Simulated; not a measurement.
# Ir4Ho2, a composed functional +U: a self-consistent calculation at fixed positions

Program: an electronic-structure code (development build), plane waves with its own PAW datasets. The cell matches entry 1537873 of the Crystallography Open Database, at 0.989 times its volume per atom.

## Input

Lengths are in Å, energies in eV and positions fractional. Keys for the starting density, mixing and convergence are left out.

```yaml
crystal:
  lattice:
    - [0.0, 3.73101428, 3.73101428]
    - [3.73101428, 0.0, 3.73101428]
    - [3.73101428, 3.73101428, 0.0]
  atoms:
    - { symbol: Ir, position: [0.625, 0.625, 0.625] }
    - { symbol: Ir, position: [0.125, 0.625, 0.625] }
    - { symbol: Ir, position: [0.625, 0.625, 0.125] }
    - { symbol: Ir, position: [0.625, 0.125, 0.625] }
    - { symbol: Ho, position: [0.0, 0.0, 0.0] }
    - { symbol: Ho, position: [0.25, 0.25, 0.25] }
kpoints:
  mp_grid: { grid: [4, 4, 4], shift: [0.0, 0.0, 0.0] }
magnetization:
  spin_polarized: false
scf:
  occupations: { method: fermi_dirac }
hamiltonian:
  pseudopotentials: { kind: paw }
  xc: { exchange: { rpw86: 0.17, slater: 0.83 }, correlation: pbe }
  hubbard:
    projectors: all-electron-ortho-atomic
    sites:
      - { species: Ho, l: f, u_eff: 5.86 }
      - { species: Ir, l: d, u_eff: 2.65 }
basis:
  ecutwfc: 420
```

## Result

- Free energy: -68745.9930 eV per cell, -11457.6655 eV per atom (its zero depends on the PAW datasets)
- Energy extrapolated to zero smearing: -68745.8598 eV per cell
- Valence electrons: 110
- k-points at the start of the run: 36 (the crystal's symmetry wasn't imposed)
- Spin: not polarised

Electrons near each atom are the smooth valence density's integral over a sphere (radii in Å: Ir 1.40, Ho 1.40). The spheres may overlap, only waves up to 11 Å⁻¹ are summed, and the values aren't ionic charges.

| Atom | Electrons |
|---|---|
| Ir 1 | 16.24 |
| Ir 2 | 16.24 |
| Ir 3 | 16.24 |
| Ir 4 | 16.24 |
| Ho 5 | 18.98 |
| Ho 6 | 18.98 |

Eigenvalues of the Hubbard occupation matrices (for one spin):

- Ir 1 5d: 0.74 0.74 0.80 0.85 0.85
- Ir 2 5d: 0.74 0.74 0.80 0.85 0.85
- Ir 3 5d: 0.74 0.74 0.80 0.85 0.85
- Ir 4 5d: 0.74 0.74 0.80 0.85 0.85
- Ho 5 4f: 0.01 0.17 1.00 1.00 1.00 1.00 1.00
- Ho 6 4f: 0.01 0.17 1.00 1.00 1.00 1.00 1.00

Long-wave Fourier components of the smooth valence density, as its integral over the cell times exp(-iG·r), in electrons:

| h k l | d, Å | Re | Im |
|---|---|---|---|
| 0 0 1 | 4.308 | -1.88 | 1.88 |
| 0 1 0 | 4.308 | -1.88 | 1.88 |
| 1 0 0 | 4.308 | -1.88 | 1.88 |
| 1 1 1 | 4.308 | -1.88 | -1.88 |
| 0 1 -1 | 2.638 | 24.3 | 0.00 |
| 1 0 -1 | 2.638 | 24.3 | 0.00 |
| 1 1 2 | 2.638 | 24.3 | 0.00 |
| 1 2 1 | 2.638 | 24.3 | 0.00 |
| 1 -1 0 | 2.638 | 24.3 | 0.00 |
| 2 1 1 | 2.638 | 24.3 | 0.00 |
| 0 1 2 | 2.250 | 20.4 | 20.4 |
| 0 2 1 | 2.250 | 20.4 | 20.4 |
| 1 0 2 | 2.250 | 20.4 | 20.4 |
| 1 1 -1 | 2.250 | 20.4 | -20.4 |

This state isn't known to be the ground state.
